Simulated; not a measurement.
# Co2Nb2O8, a composed functional: a self-consistent calculation at fixed positions

Program: an electronic-structure code (development build), plane waves with its own PAW datasets. The cell is a known structure type with other elements put in, then strained and with its atoms displaced. It was generated, and needn't be a real material.

## Input

Lengths are in Å, energies in eV and positions fractional. Keys for the starting density, mixing and convergence are left out.

```yaml
crystal:
  lattice:
    - [5.010869, 0.002658, 0.008368]
    - [0.002985, 5.61479, 0.001631]
    - [0.002895, 0.001346, 4.651914]
  atoms:
    - { symbol: Co, position: [0.249603, 0.678292, 0.503521] }
    - { symbol: Co, position: [0.745834, 0.326947, 0.50509] }
    - { symbol: Nb, position: [0.244187, 0.176127, 0.998692] }
    - { symbol: Nb, position: [0.76121, 0.815044, 0.99839] }
    - { symbol: O, position: [0.91804, 0.11845, 0.763542] }
    - { symbol: O, position: [0.580086, 0.114231, 0.244668] }
    - { symbol: O, position: [0.067392, 0.888241, 0.22835] }
    - { symbol: O, position: [0.425596, 0.883654, 0.772643] }
    - { symbol: O, position: [0.416536, 0.39391, 0.732202] }
    - { symbol: O, position: [0.08897, 0.386609, 0.270467] }
    - { symbol: O, position: [0.58659, 0.616614, 0.261549] }
    - { symbol: O, position: [0.9136, 0.605667, 0.732227] }
kpoints:
  mp_grid: { grid: [4, 3, 4], shift: [0.0, 0.0, 0.5] }
magnetization:
  spin_polarized: false
scf:
  occupations: { method: fermi_dirac }
  lower_state_search: "off"
hamiltonian:
  pseudopotentials: { kind: paw }
  xc:
    exchange: { pbe: { weight: 1.0, kappa: 1.046, mu: 0.2698 } }
    correlation: pbe
basis:
  ecutwfc: 420
```

## Result

- Free energy: -24053.6006 eV per cell, -2004.4667 eV per atom (its zero depends on the PAW datasets)
- Energy extrapolated to zero smearing: -24053.5543 eV per cell
- Valence electrons: 108
- k-points at the start of the run: 24
- Spin: not polarised

Electrons near each atom are the smooth valence density's integral over a sphere (radii in Å: Co 1.39, Nb 1.40, O 0.95). The spheres may overlap, only waves up to 11 Å⁻¹ are summed, and the values aren't ionic charges.

| Atom | Electrons |
|---|---|
| Co 1 | 16.82 |
| Co 2 | 17.03 |
| Nb 3 | 11.84 |
| Nb 4 | 12.13 |
| O 5 | 5.75 |
| O 6 | 5.71 |
| O 7 | 5.78 |
| O 8 | 5.74 |
| O 9 | 5.68 |
| O 10 | 5.70 |
| O 11 | 5.71 |
| O 12 | 5.73 |

Long-wave Fourier components of the smooth valence density, as its integral over the cell times exp(-iG·r), in electrons:

| h k l | d, Å | Re | Im |
|---|---|---|---|
| 0 1 0 | 5.615 | -5.38 | 0.42 |
| 1 0 0 | 5.011 | 0.63 | 0.63 |
| 0 0 1 | 4.652 | -10.6 | 0.92 |
| 1 1 0 | 3.740 | 9.73 | -0.22 |
| 1 -1 0 | 3.737 | -8.61 | -0.57 |
| 0 1 1 | 3.583 | 21.8 | -0.14 |
| 0 1 -1 | 3.581 | 21.4 | 1.49 |
| 1 0 1 | 3.413 | 1.00 | -0.34 |
| 1 0 -1 | 3.405 | 1.21 | 0.05 |
| 1 1 1 | 2.918 | -30.8 | 0.24 |
| 1 -1 1 | 2.915 | 32.3 | -1.17 |
| 1 1 -1 | 2.912 | -32.8 | -1.39 |
| 1 -1 -1 | 2.911 | 33.1 | 1.21 |
| 0 2 0 | 2.807 | -17.1 | -0.02 |

This state isn't known to be the ground state.
